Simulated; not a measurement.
# IIrF5, PBEsol with spin-orbit coupling: a self-consistent calculation at fixed positions

Program: an electronic-structure code (development build), plane waves with its own PAW datasets. The cell is a known structure type with other elements put in, at an estimated volume. It was generated, and needn't be a real material.

## Input

Lengths are in Å, energies in eV and positions fractional. Keys for the starting density, mixing and convergence are left out.

```yaml
crystal:
  lattice:
    - [0.0, 0.0, 3.919737]
    - [4.020413, -3.387038, 1.959868]
    - [4.020413, 3.387038, -1.959868]
  atoms:
    - { symbol: I, position: [0.0, 0.0, 0.0] }
    - { symbol: Ir, position: [0.0, 0.5, 0.5], spin: 1, spin_axis: [0.7166, 0.6037, -0.34933] }
    - { symbol: F, position: [0.0, 0.74, 0.74] }
    - { symbol: F, position: [0.0, 0.26, 0.26] }
    - { symbol: F, position: [0.5, 0.5, 0.5] }
    - { symbol: F, position: [0.71, 0.79, 0.21] }
    - { symbol: F, position: [0.29, 0.21, 0.79] }
kpoints:
  mp_grid: { grid: [5, 4, 4], shift: [0.0, 0.0, 0.0] }
magnetization:
  noncollinear: true
  spin_orbit: true
scf:
  occupations: { method: fermi_dirac }
hamiltonian:
  pseudopotentials: { kind: paw_fr }
  xc: pbesol
basis:
  ecutwfc: 420
```

## Result

- Free energy: -23259.9310 eV per cell, -3322.8473 eV per atom (its zero depends on the PAW datasets)
- Energy extrapolated to zero smearing: -23259.8662 eV per cell
- Valence electrons: 69
- k-points at the start of the run: 42
- Spin: spinor wavefunctions, with every site's spin moment under 0.01 μB

Electrons near each atom are the smooth valence density's integral over a sphere (radii in Å: I 1.40, Ir 1.40, F 0.96). The spheres may overlap, only waves up to 11 Å⁻¹ are summed, and the values aren't ionic charges.

| Atom | Electrons |
|---|---|
| I 1 | 15.01 |
| Ir 2 | 16.57 |
| F 3 | 6.76 |
| F 4 | 6.76 |
| F 5 | 6.78 |
| F 6 | 6.71 |
| F 7 | 6.71 |

Long-wave Fourier components of the smooth valence density, as its integral over the cell times exp(-iG·r), in electrons:

| h k l | d, Å | Re | Im |
|---|---|---|---|
| 0 1 0 | 5.181 | -4.05 | 0.00 |
| 0 0 1 | 5.181 | -4.05 | 0.00 |
| 0 1 1 | 4.020 | 30.6 | 0.00 |
| 1 0 -1 | 3.523 | -6.44 | 0.00 |
| 1 1 0 | 3.523 | -6.44 | 0.00 |
| 1 0 0 | 3.393 | 24.7 | 0.00 |
| 1 1 -1 | 3.393 | 24.7 | 0.00 |
| 0 1 -1 | 3.387 | 28.8 | 0.00 |
| 0 2 0 | 2.590 | 3.56 | 0.00 |
| 0 0 2 | 2.590 | 3.56 | 0.00 |
| 0 2 1 | 2.492 | -0.03 | 0.00 |
| 0 1 2 | 2.492 | -0.03 | 0.00 |
| 1 -1 0 | 2.442 | 12.8 | 0.00 |
| 1 0 1 | 2.442 | 12.8 | 0.00 |

This state isn't known to be the ground state.
